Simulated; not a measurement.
# AuAgBr2Cl6, PBE: a self-consistent calculation at fixed positions

Program: an electronic-structure code (development build), plane waves with its own PAW datasets. The cell is a known structure type with other elements put in, at an estimated volume. It was generated, and needn't be a real material.

## Input

Lengths are in Å, energies in eV and positions fractional. Keys for the starting density, mixing and convergence are left out.

```yaml
crystal:
  lattice:
    - [0.0, 7.061847, 0.0]
    - [7.061847, 0.0, 0.0]
    - [3.530923, 3.530923, -5.267679]
  atoms:
    - { symbol: Au, position: [0.0, 0.0, 0.0] }
    - { symbol: Ag, position: [0.5, 0.5, 0.0] }
    - { symbol: Br, position: [0.75, 0.25, 0.5] }
    - { symbol: Br, position: [0.25, 0.75, 0.5] }
    - { symbol: Cl, position: [0.285, 0.285, 0.43] }
    - { symbol: Cl, position: [0.715, 0.715, 0.57] }
    - { symbol: Cl, position: [0.22, 0.22, 0.0] }
    - { symbol: Cl, position: [0.22, 0.78, 0.0] }
    - { symbol: Cl, position: [0.78, 0.78, 0.0] }
    - { symbol: Cl, position: [0.78, 0.22, 0.0] }
kpoints:
  mp_grid: { grid: [3, 3, 4], shift: [0.5, 0.5, 0.5] }
magnetization:
  spin_polarized: false
scf:
  occupations: { method: fermi_dirac }
  lower_state_search: "off"
hamiltonian:
  pseudopotentials: { kind: paw }
  xc: pbe
basis:
  ecutwfc: 420
```

## Result

- Free energy: -32781.5722 eV per cell, -3278.1572 eV per atom (its zero depends on the PAW datasets)
- Energy extrapolated to zero smearing: -32781.2980 eV per cell
- Valence electrons: 94
- k-points at the start of the run: 12
- Spin: not polarised

Electrons near each atom are the smooth valence density's integral over a sphere (radii in Å: Au 1.40, Ag 1.40, Br 1.40, Cl 1.28). The spheres may overlap, only waves up to 11 Å⁻¹ are summed, and the values aren't ionic charges.

| Atom | Electrons |
|---|---|
| Au 1 | 18.32 |
| Ag 2 | 18.09 |
| Br 3 | 5.70 |
| Br 4 | 5.70 |
| Cl 5 | 6.14 |
| Cl 6 | 6.14 |
| Cl 7 | 6.26 |
| Cl 8 | 6.26 |
| Cl 9 | 6.26 |
| Cl 10 | 6.26 |

Long-wave Fourier components of the smooth valence density, as its integral over the cell times exp(-iG·r), in electrons:

| h k l | d, Å | Re | Im |
|---|---|---|---|
| 0 1 0 | 5.866 | 1.45 | 0.00 |
| 0 1 1 | 5.866 | 1.45 | 0.00 |
| 1 0 0 | 5.866 | 1.45 | 0.00 |
| 1 0 1 | 5.866 | 1.45 | 0.00 |
| 0 0 1 | 5.268 | 33.8 | 0.00 |
| 1 -1 0 | 4.994 | 33.0 | 0.00 |
| 1 1 1 | 4.994 | 33.0 | 0.00 |
| 1 1 2 | 3.624 | 27.4 | 0.00 |
| 1 -1 1 | 3.624 | 27.4 | 0.00 |
| 1 -1 -1 | 3.624 | 27.4 | 0.00 |
| 1 1 0 | 3.624 | 27.4 | 0.00 |
| 0 2 1 | 3.531 | 26.8 | 0.00 |
| 2 0 1 | 3.531 | 26.8 | 0.00 |
| 0 1 2 | 3.144 | 6.41 | 0.00 |

This state isn't known to be the ground state.
